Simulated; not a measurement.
# La2Hg3P, r2SCAN with spin-orbit coupling: a self-consistent calculation at fixed positions

Program: an electronic-structure code (development build), plane waves with its own PAW datasets. The cell is a crystal's, with a point defect. It was generated, and needn't be a real material.

## Input

Lengths are in Å, energies in eV and positions fractional. Keys for the starting density, mixing and convergence are left out.

```yaml
crystal:
  lattice:
    - [2.55184, 4.303752, -0.000766]
    - [-2.286576, 4.149953, 3.419666]
    - [2.403955, -4.21902, 3.581078]
  atoms:
    - { symbol: La, position: [0.001787, 0.001558, 0.99689] }
    - { symbol: La, position: [0.994144, 0.501908, 0.509442] }
    - { symbol: Hg, position: [0.34149, 0.40772, 0.076241] }
    - { symbol: P, position: [0.342116, 0.923722, 0.593833] }
    - { symbol: Hg, position: [0.651254, 0.080107, 0.405178] }
    - { symbol: Hg, position: [0.664466, 0.582425, 0.923426] }
kpoints:
  mp_grid: { grid: [4, 4, 4], shift: [0.5, 0.5, 0.0] }
magnetization:
  noncollinear: true
  spin_orbit: true
scf:
  occupations: { method: fermi_dirac, width: 0.1411 }
hamiltonian:
  pseudopotentials: { kind: paw_fr }
  xc: r2scan
total_charge: -1
basis:
  ecutwfc: 500
```

## Result

- Free energy: -54658.3307 eV per cell, -9109.7218 eV per atom (its zero depends on the PAW datasets)
- Energy extrapolated to zero smearing: -54658.2153 eV per cell
- Valence electrons: 88
- k-points at the start of the run: 32
- Spin: spinor wavefunctions, with every site's spin moment under 0.01 μB

Electrons near each atom are the smooth valence density's integral over a sphere (radii in Å: La 1.40, Hg 1.40, P 1.39). The spheres may overlap, only waves up to 11 Å⁻¹ are summed, and the values aren't ionic charges.

| Atom | Electrons |
|---|---|
| La 1 | 8.31 |
| La 2 | 8.30 |
| Hg 3 | 18.84 |
| P 4 | 4.42 |
| Hg 5 | 18.80 |
| Hg 6 | 18.82 |

Long-wave Fourier components of the smooth valence density, as its integral over the cell times exp(-iG·r), in electrons:

| h k l | d, Å | Re | Im |
|---|---|---|---|
| 0 0 1 | 5.454 | 13.1 | -6.88 |
| 0 1 0 | 5.250 | -10.8 | -7.36 |
| 1 0 0 | 4.330 | -14.6 | 10.7 |
| 1 1 -1 | 4.240 | -10.3 | -11.0 |
| 0 1 -1 | 4.149 | -12.1 | 10.8 |
| 1 0 -1 | 4.071 | -1.95 | -13.1 |
| 1 1 0 | 4.067 | -1.86 | 12.0 |
| 0 1 1 | 3.498 | -34.3 | -2.24 |
| 1 0 1 | 2.967 | -8.05 | -3.06 |
| 1 1 -2 | 2.911 | -7.57 | 3.97 |
| 1 -1 0 | 2.901 | 9.27 | 3.14 |
| 1 2 -1 | 2.846 | 9.08 | -5.27 |
| 1 1 1 | 2.747 | 25.8 | -7.56 |
| 0 0 2 | 2.727 | 24.4 | 9.07 |

This state isn't known to be the ground state.
